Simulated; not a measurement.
# Au2Tl2Cl8, PBE: a self-consistent calculation at fixed positions

Program: an electronic-structure code (development build), plane waves with its own PAW datasets. The cell is disordered. It was generated, and needn't be a real material.

## Input

Lengths are in Å, energies in eV and positions fractional. Keys for the starting density, mixing and convergence are left out.

```yaml
crystal:
  lattice:
    - [6.688128, -1.020628, 0.90859]
    - [0.106503, 7.780912, 1.178745]
    - [1.181917, 0.742674, 7.12966]
  atoms:
    - { symbol: Au, position: [0.436646, 0.067437, 0.484502] }
    - { symbol: Au, position: [0.07372, 0.609965, 0.13266] }
    - { symbol: Tl, position: [0.563546, 0.491668, 0.163844] }
    - { symbol: Tl, position: [0.659741, 0.272281, 0.781804] }
    - { symbol: Cl, position: [0.532515, 0.774614, 0.790383] }
    - { symbol: Cl, position: [0.939387, 0.895539, 0.820714] }
    - { symbol: Cl, position: [0.119302, 0.322915, 0.49751] }
    - { symbol: Cl, position: [0.26968, 0.460444, 0.777777] }
    - { symbol: Cl, position: [0.398728, 0.9195, 0.131543] }
    - { symbol: Cl, position: [0.739832, 0.835716, 0.284011] }
    - { symbol: Cl, position: [0.092113, 0.7058, 0.528286] }
    - { symbol: Cl, position: [0.974808, 0.20314, 0.140234] }
kpoints:
  mp_grid: { grid: [3, 3, 3], shift: [0.5, 0.0, 0.0] }
magnetization:
  spin_polarized: false
scf:
  occupations: { method: fermi_dirac }
  lower_state_search: "off"
hamiltonian:
  pseudopotentials: { kind: paw }
  xc: pbe
basis:
  ecutwfc: 420
```

## Result

- Free energy: -57820.2863 eV per cell, -4818.3572 eV per atom (its zero depends on the PAW datasets)
- Energy extrapolated to zero smearing: -57820.0237 eV per cell
- Valence electrons: 120
- k-points at the start of the run: 14
- Spin: not polarised

Electrons near each atom are the smooth valence density's integral over a sphere (radii in Å: Au 1.40, Tl 1.40, Cl 1.28). The spheres may overlap, only waves up to 11 Å⁻¹ are summed, and the values aren't ionic charges.

| Atom | Electrons |
|---|---|
| Au 1 | 17.42 |
| Au 2 | 17.41 |
| Tl 3 | 11.08 |
| Tl 4 | 11.07 |
| Cl 5 | 5.99 |
| Cl 6 | 5.96 |
| Cl 7 | 6.02 |
| Cl 8 | 5.97 |
| Cl 9 | 6.01 |
| Cl 10 | 5.97 |
| Cl 11 | 5.95 |
| Cl 12 | 5.97 |

Long-wave Fourier components of the smooth valence density, as its integral over the cell times exp(-iG·r), in electrons:

| h k l | d, Å | Re | Im |
|---|---|---|---|
| 0 1 0 | 7.471 | -4.51 | 3.40 |
| 0 0 1 | 6.675 | 2.23 | -9.69 |
| 1 0 0 | 6.435 | -7.11 | -7.19 |
| 0 1 1 | 5.920 | -8.82 | 17.9 |
| 1 0 1 | 5.598 | 6.73 | 1.73 |
| 1 -1 0 | 5.434 | -20.2 | -7.35 |
| 1 1 1 | 4.653 | 15.8 | 11.5 |
| 1 1 0 | 4.460 | -11.3 | 15.5 |
| 0 1 -1 | 4.377 | -28.0 | 3.91 |
| 1 -1 1 | 4.325 | 1.57 | 9.80 |
| 1 -1 -1 | 4.111 | 6.41 | 4.57 |
| 1 0 -1 | 4.040 | 14.2 | 14.8 |
| 0 2 1 | 3.767 | -12.9 | -10.8 |
| 0 2 0 | 3.735 | 2.66 | -6.38 |

This state isn't known to be the ground state.
